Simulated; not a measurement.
# FeKS2O8, r2SCAN: a self-consistent calculation at fixed positions

Program: an electronic-structure code (development build), plane waves with its own PAW datasets. The cell is disordered. It was generated, and needn't be a real material.

## Input

Lengths are in Å, energies in eV and positions fractional. Keys for the starting density, mixing and convergence are left out.

```yaml
crystal:
  lattice:
    - [5.24505, 0.432721, 0.438233]
    - [1.133399, 6.344906, -1.262458]
    - [0.673706, 0.617584, 5.379039]
  atoms:
    - { symbol: Fe, position: [0.018869, 0.404458, 0.485883] }
    - { symbol: K, position: [0.603863, 0.422133, 0.072777] }
    - { symbol: S, position: [0.45619, 0.928446, 0.032087] }
    - { symbol: S, position: [0.950867, 0.960632, 0.144346] }
    - { symbol: O, position: [0.24088, 0.77448, 0.752289] }
    - { symbol: O, position: [0.127742, 0.762587, 0.425743] }
    - { symbol: O, position: [0.188617, 0.225318, 0.944186] }
    - { symbol: O, position: [0.42277, 0.195721, 0.598853] }
    - { symbol: O, position: [0.763369, 0.976699, 0.562853] }
    - { symbol: O, position: [0.855237, 0.74799, 0.774363] }
    - { symbol: O, position: [0.064937, 0.613309, 0.007312] }
    - { symbol: O, position: [0.471736, 0.861085, 0.456546] }
kpoints:
  mp_grid: { grid: [4, 3, 4], shift: [0.0, 0.0, 0.0] }
magnetization:
  spin_polarized: false
scf:
  occupations: { method: fermi_dirac, width: 0.0588 }
  lower_state_search: "off"
hamiltonian:
  pseudopotentials: { kind: paw }
  xc: r2scan
basis:
  ecutwfc: 500
```

## Result

- Free energy: -12348.8917 eV per cell, -1029.0743 eV per atom (its zero depends on the PAW datasets)
- Energy extrapolated to zero smearing: -12348.8391 eV per cell
- Valence electrons: 85
- k-points at the start of the run: 26
- Spin: not polarised

Electrons near each atom are the smooth valence density's integral over a sphere (radii in Å: Fe 1.40, K 1.40, S 1.32, O 0.95). The spheres may overlap, only waves up to 11 Å⁻¹ are summed, and the values aren't ionic charges.

| Atom | Electrons |
|---|---|
| Fe 1 | 14.61 |
| K 2 | 7.82 |
| S 3 | 4.80 |
| S 4 | 4.80 |
| O 5 | 5.21 |
| O 6 | 5.27 |
| O 7 | 5.28 |
| O 8 | 5.25 |
| O 9 | 5.23 |
| O 10 | 5.28 |
| O 11 | 5.28 |
| O 12 | 5.20 |

Long-wave Fourier components of the smooth valence density, as its integral over the cell times exp(-iG·r), in electrons:

| h k l | d, Å | Re | Im |
|---|---|---|---|
| 0 1 0 | 6.342 | -0.76 | 6.14 |
| 0 0 1 | 5.295 | -8.42 | 5.00 |
| 1 0 0 | 4.991 | 12.7 | -7.64 |
| 1 1 0 | 4.518 | -13.4 | 4.36 |
| 0 1 -1 | 4.316 | 1.74 | -1.73 |
| 1 0 1 | 4.150 | -4.38 | 0.37 |
| 0 1 1 | 3.853 | -4.65 | 4.04 |
| 1 1 1 | 3.682 | 6.25 | -6.34 |
| 1 -1 0 | 3.513 | -12.4 | -1.26 |
| 1 -1 1 | 3.295 | 17.0 | -10.3 |
| 1 0 -1 | 3.269 | -7.82 | -0.09 |
| 1 1 -1 | 3.235 | 15.1 | 6.67 |
| 0 2 0 | 3.171 | -5.48 | 17.3 |
| 1 2 0 | 3.049 | -4.04 | 15.3 |

This state isn't known to be the ground state.
